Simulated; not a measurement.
# NdB6, PBE: a self-consistent calculation at fixed positions

Program: an electronic-structure code (development build), plane waves with its own PAW datasets. The cell is strained, with displaced atoms. It was generated, and needn't be a real material.

## Input

Lengths are in Å, energies in eV and positions fractional. Keys for the starting density, mixing and convergence are left out.

```yaml
crystal:
  lattice:
    - [4.242587, -0.002523, 0.0429]
    - [-0.002523, 4.159396, 0.014095]
    - [0.0429, 0.014095, 4.124516]
  atoms:
    - { symbol: Nd, position: [0.020016, 0.971268, 0.999684] }
    - { symbol: B, position: [0.16701, 0.550448, 0.531059] }
    - { symbol: B, position: [0.517146, 0.151324, 0.539655] }
    - { symbol: B, position: [0.805018, 0.513964, 0.529257] }
    - { symbol: B, position: [0.530582, 0.815218, 0.484213] }
    - { symbol: B, position: [0.523023, 0.493731, 0.203933] }
    - { symbol: B, position: [0.493164, 0.510734, 0.82033] }
kpoints:
  mp_grid: { grid: [4, 4, 5], shift: [0.0, 0.5, 0.0] }
magnetization:
  spin_polarized: true
scf:
  occupations: { method: fermi_dirac }
hamiltonian:
  pseudopotentials: { kind: paw }
  xc: pbe
basis:
  ecutwfc: 420
```

## Result

- Free energy: -8267.7441 eV per cell, -1181.1063 eV per atom (its zero depends on the PAW datasets)
- Energy extrapolated to zero smearing: -8267.6842 eV per cell
- Valence electrons: 32
- k-points at the start of the run: 40
- Spin: collinear
- Total spin moment of the cell: about 3.3 μB

Electrons near each atom are the smooth valence density's integral over a sphere (radii in Å: Nd 1.40, B 1.15). The spheres may overlap, only waves up to 11 Å⁻¹ are summed, and the values aren't ionic charges. The spin moments are the program's own, from other spheres that don't overlap.

| Atom | Electrons | Spin moment, μB |
|---|---|---|
| Nd 1 | 11.53 | 3.17 |
| B 2 | 3.24 | -0.01 |
| B 3 | 3.35 | 0.00 |
| B 4 | 3.59 | 0.00 |
| B 5 | 3.74 | 0.00 |
| B 6 | 3.32 | -0.01 |
| B 7 | 3.43 | -0.01 |

Long-wave Fourier components of the smooth valence density, as the integral over the cell of the density times exp(-iG·r), in electrons:

| h k l | d, Å | Re | Im |
|---|---|---|---|
| 1 0 0 | 4.242 | 2.67 | -0.17 |
| 0 1 0 | 4.159 | 2.91 | 2.75 |
| 0 0 1 | 4.124 | 2.53 | 0.98 |
| 1 0 1 | 2.988 | 7.24 | -1.26 |
| 1 -1 0 | 2.972 | 6.24 | -2.17 |
| 1 1 0 | 2.968 | 6.79 | 0.31 |
| 0 1 1 | 2.938 | 6.65 | 0.14 |
| 1 0 -1 | 2.927 | 6.58 | -1.45 |
| 0 1 -1 | 2.918 | 6.31 | 0.70 |
| 1 1 1 | 2.431 | 6.92 | -0.01 |
| 1 -1 1 | 2.422 | 7.24 | -1.78 |
| 1 -1 -1 | 2.400 | 6.97 | -1.06 |
| 1 1 -1 | 2.387 | 7.43 | 0.41 |
| 2 0 0 | 2.121 | 5.36 | -1.63 |

This state isn't known to be the ground state. An open f shell has many self-consistent states, and a run often ends in a higher one.
